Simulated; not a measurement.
# Br12Te2K4Cl, r2SCAN: a self-consistent calculation at fixed positions

Program: an electronic-structure code (development build), plane waves with its own PAW datasets. The cell is a crystal's, with a point defect. It was generated, and needn't be a real material.

## Input

Lengths are in Å, energies in eV and positions fractional. Keys for the starting density, mixing and convergence are left out.

```yaml
crystal:
  lattice:
    - [-5.568022, 0.005742, 5.606349]
    - [5.575768, 0.004528, 5.614095]
    - [-0.001215, 11.156629, 0.01027]
  atoms:
    - { symbol: Br, position: [0.25329, 0.753756, 0.492753] }
    - { symbol: Br, position: [0.751731, 0.240057, 0.9967] }
    - { symbol: Br, position: [0.98076, 0.006323, 0.243125] }
    - { symbol: Br, position: [0.49048, 0.514242, 0.750999] }
    - { symbol: Br, position: [0.249947, 0.754564, 0.990057] }
    - { symbol: Br, position: [0.759137, 0.245494, 0.494548] }
    - { symbol: Br, position: [0.998235, 0.99632, 0.742172] }
    - { symbol: Br, position: [0.493593, 0.506272, 0.261938] }
    - { symbol: Br, position: [0.259898, 0.241339, 0.995232] }
    - { symbol: Br, position: [0.741094, 0.755833, 0.502758] }
    - { symbol: Br, position: [0.263356, 0.251695, 0.514462] }
    - { symbol: Br, position: [0.765153, 0.755509, 0.9957] }
    - { symbol: Te, position: [0.016262, 0.997642, 0.008228] }
    - { symbol: Te, position: [0.502696, 0.492322, 0.482813] }
    - { symbol: K, position: [0.000909, 0.508854, 0.24116] }
    - { symbol: K, position: [0.50045, 0.003781, 0.758847] }
    - { symbol: K, position: [0.98708, 0.506968, 0.757834] }
    - { symbol: K, position: [0.487667, 0.003541, 0.2544] }
    - { symbol: Cl, position: [0.459641, 0.665019, 0.079131] }
kpoints:
  mp_grid: { grid: [3, 3, 2], shift: [0.0, 0.0, 0.5] }
magnetization:
  spin_polarized: false
scf:
  occupations: { method: methfessel_paxton, width: 0.0453 }
  lower_state_search: "off"
hamiltonian:
  pseudopotentials: { kind: paw }
  xc: r2scan
basis:
  ecutwfc: 500
```

## Result

- Free energy: -54773.1883 eV per cell, -2882.7994 eV per atom (its zero depends on the PAW datasets)
- Energy extrapolated to zero smearing: -54773.1884 eV per cell
- Valence electrons: 159
- k-points at the start of the run: 9
- Spin: not polarised

Electrons near each atom are the smooth valence density's integral over a sphere (radii in Å: Br 1.40, Te 1.40, K 1.40, Cl 1.28). The spheres may overlap, only waves up to 11 Å⁻¹ are summed, and the values aren't ionic charges.

| Atom | Electrons |
|---|---|
| Br 1 | 6.02 |
| Br 2 | 6.03 |
| Br 3 | 6.05 |
| Br 4 | 6.04 |
| Br 5 | 6.37 |
| Br 6 | 6.01 |
| Br 7 | 6.01 |
| Br 8 | 6.22 |
| Br 9 | 6.05 |
| Br 10 | 6.02 |
| Br 11 | 6.04 |
| Br 12 | 6.07 |
| Te 13 | 13.83 |
| Te 14 | 13.81 |
| K 15 | 7.76 |
| K 16 | 7.76 |
| K 17 | 7.76 |
| K 18 | 7.76 |
| Cl 19 | 6.47 |

Long-wave Fourier components of the smooth valence density, as its integral over the cell times exp(-iG·r), in electrons:

| h k l | d, Å | Re | Im |
|---|---|---|---|
| 0 0 1 | 11.157 | 6.40 | -4.19 |
| 0 1 0 | 7.912 | -1.49 | 5.96 |
| 1 0 0 | 7.901 | -6.55 | -2.42 |
| 0 1 1 | 6.457 | 27.1 | 7.18 |
| 1 0 1 | 6.452 | 23.3 | 0.67 |
| 0 1 -1 | 6.450 | 22.9 | 3.01 |
| 1 0 -1 | 6.444 | 24.6 | -6.07 |
| 1 1 0 | 5.610 | 23.5 | -3.39 |
| 0 0 2 | 5.578 | 22.2 | -1.07 |
| 1 -1 0 | 5.572 | 20.9 | 2.80 |
| 1 1 1 | 5.016 | 0.65 | -8.39 |
| 1 1 -1 | 5.008 | 3.42 | 0.50 |
| 1 -1 1 | 4.985 | 3.10 | 1.05 |
| 1 -1 -1 | 4.984 | -2.63 | 4.18 |

This state isn't known to be the ground state.
